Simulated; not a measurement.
# S11NaZr2Ag, r2SCAN: a self-consistent calculation at fixed positions

Program: an electronic-structure code (development build), plane waves with its own PAW datasets. The cell is a known structure type with other elements put in, then strained and with its atoms displaced. It was generated, and needn't be a real material.

## Input

Lengths are in Å, energies in eV and positions fractional. Keys for the starting density, mixing and convergence are left out.

```yaml
crystal:
  lattice:
    - [9.411919, -0.006272, -0.056035]
    - [-0.796552, 6.742463, 0.082131]
    - [-2.620285, -2.172075, 6.141561]
  atoms:
    - { symbol: S, position: [0.34952, 0.736671, 0.609672] }
    - { symbol: S, position: [0.652499, 0.269076, 0.401714] }
    - { symbol: S, position: [0.012518, 0.328467, 0.341291] }
    - { symbol: S, position: [0.994376, 0.674981, 0.664591] }
    - { symbol: Na, position: [0.997755, 0.990879, 0.001847] }
    - { symbol: S, position: [0.502256, 0.502521, 0.991785] }
    - { symbol: S, position: [0.320015, 0.222504, 0.527281] }
    - { symbol: S, position: [0.68311, 0.786467, 0.469203] }
    - { symbol: Zr, position: [0.233143, 0.513991, 0.744988] }
    - { symbol: Zr, position: [0.762137, 0.5103, 0.270197] }
    - { symbol: S, position: [0.114406, 0.254745, 0.84967] }
    - { symbol: S, position: [0.887684, 0.719999, 0.149727] }
    - { symbol: S, position: [0.721326, 0.204679, 0.941118] }
    - { symbol: S, position: [0.294032, 0.801546, 0.066045] }
    - { symbol: Ag, position: [0.505181, 0.995913, 0.495851] }
kpoints:
  mp_grid: { grid: [2, 3, 3], shift: [0.5, 0.0, 0.0] }
magnetization:
  spin_polarized: false
scf:
  occupations: { method: fermi_dirac, width: 0.0124 }
  lower_state_search: "off"
hamiltonian:
  pseudopotentials: { kind: paw }
  xc: r2scan
basis:
  ecutwfc: 500
```

## Result

- Free energy: -27445.7238 eV per cell, -1829.7149 eV per atom (its zero depends on the PAW datasets)
- Energy extrapolated to zero smearing: -27445.7189 eV per cell
- Valence electrons: 118
- k-points at the start of the run: 9
- Spin: not polarised

Electrons near each atom are the smooth valence density's integral over a sphere (radii in Å: S 1.32, Na 1.40, Zr 1.40, Ag 1.40). The spheres may overlap, only waves up to 11 Å⁻¹ are summed, and the values aren't ionic charges.

| Atom | Electrons |
|---|---|
| S 1 | 5.15 |
| S 2 | 5.14 |
| S 3 | 5.08 |
| S 4 | 5.17 |
| Na 5 | 8.33 |
| S 6 | 5.14 |
| S 7 | 5.05 |
| S 8 | 5.21 |
| Zr 9 | 10.34 |
| Zr 10 | 10.40 |
| S 11 | 5.12 |
| S 12 | 5.23 |
| S 13 | 5.01 |
| S 14 | 5.12 |
| Ag 15 | 18.03 |

Long-wave Fourier components of the smooth valence density, as its integral over the cell times exp(-iG·r), in electrons:

| h k l | d, Å | Re | Im |
|---|---|---|---|
| 1 0 0 | 8.462 | -7.00 | 0.72 |
| 1 0 -1 | 6.444 | -1.47 | -1.84 |
| 0 1 0 | 6.380 | -1.27 | 2.38 |
| 0 0 1 | 6.150 | -13.2 | -0.14 |
| 1 -1 0 | 5.803 | -13.4 | 0.35 |
| 0 1 -1 | 5.383 | -8.19 | 0.49 |
| 1 1 -1 | 4.939 | 54.0 | -2.17 |
| 1 1 0 | 4.594 | -9.28 | -0.05 |
| 2 0 -1 | 4.487 | -9.84 | 2.00 |
| 2 0 0 | 4.231 | 4.91 | -0.89 |
| 1 -1 1 | 4.227 | 4.51 | -1.23 |
| 1 -1 -1 | 4.214 | 39.4 | 0.19 |
| 1 0 1 | 4.199 | 44.8 | -0.58 |
| 2 -1 0 | 3.992 | 39.6 | -0.56 |

This state isn't known to be the ground state.
